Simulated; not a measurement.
# Ag4Zr2, HSE06: a self-consistent calculation at fixed positions

Program: an electronic-structure code (development build), plane waves with its own PAW datasets. The cell is a known structure type with other elements put in, at an estimated volume. It was generated, and needn't be a real material.

## Input

Lengths are in Å, energies in eV and positions fractional. Keys for the starting density, mixing and convergence are left out.

```yaml
crystal:
  lattice:
    - [0.0, 3.909797, 3.909797]
    - [3.909797, 0.0, 3.909797]
    - [3.909797, 3.909797, 0.0]
  atoms:
    - { symbol: Ag, position: [0.625, 0.625, 0.625] }
    - { symbol: Ag, position: [0.125, 0.625, 0.625] }
    - { symbol: Ag, position: [0.625, 0.625, 0.125] }
    - { symbol: Ag, position: [0.625, 0.125, 0.625] }
    - { symbol: Zr, position: [0.0, 0.0, 0.0] }
    - { symbol: Zr, position: [0.25, 0.25, 0.25] }
kpoints:
  mp_grid: { grid: [2, 2, 2], shift: [0, 0, 0] }
magnetization:
  spin_polarized: false
scf:
  occupations: { method: gaussian, width: 0.0184 }
hamiltonian:
  pseudopotentials: { kind: paw }
  xc: hse06
basis:
  ecutwfc: 420
```

## Result

The hybrid ran on the mesh above. Its free energy and density were then corrected to a 4×4×4 mesh, by adding the change that a PBE run showed between the two meshes.

- Free energy: -38745.9034 eV per cell, -6457.6506 eV per atom (its zero depends on the PAW datasets)
- Valence electrons: 100
- k-points at the start of the run: 3
- Spin: not polarised

Electrons near each atom are the smooth valence density's integral over a sphere (radii in Å: Ag 1.40, Zr 1.40). The spheres may overlap, only waves up to 11 Å⁻¹ are summed, and the values aren't ionic charges.

| Atom | Electrons |
|---|---|
| Ag 1 | 18.23 |
| Ag 2 | 18.23 |
| Ag 3 | 18.23 |
| Ag 4 | 18.23 |
| Zr 5 | 9.72 |
| Zr 6 | 9.72 |

Long-wave Fourier components of the smooth valence density, as its integral over the cell times exp(-iG·r), in electrons:

| h k l | d, Å | Re | Im |
|---|---|---|---|
| 0 1 0 | 4.515 | -13.8 | 13.8 |
| 1 0 0 | 4.515 | -13.8 | 13.8 |
| 0 0 1 | 4.515 | -13.8 | 13.8 |
| 1 1 1 | 4.515 | -13.8 | -13.8 |
| 1 -1 0 | 2.765 | 10.4 | 0.00 |
| 0 1 -1 | 2.765 | 10.4 | 0.00 |
| 1 0 -1 | 2.765 | 10.4 | 0.00 |
| 1 2 1 | 2.765 | 10.4 | 0.00 |
| 2 1 1 | 2.765 | 10.4 | 0.00 |
| 1 1 2 | 2.765 | 10.4 | 0.00 |
| 0 2 1 | 2.358 | 18.7 | 18.7 |
| 2 0 1 | 2.358 | 18.7 | 18.7 |
| 0 1 2 | 2.358 | 18.7 | 18.7 |
| 1 0 2 | 2.358 | 18.7 | 18.7 |

This state isn't known to be the ground state.
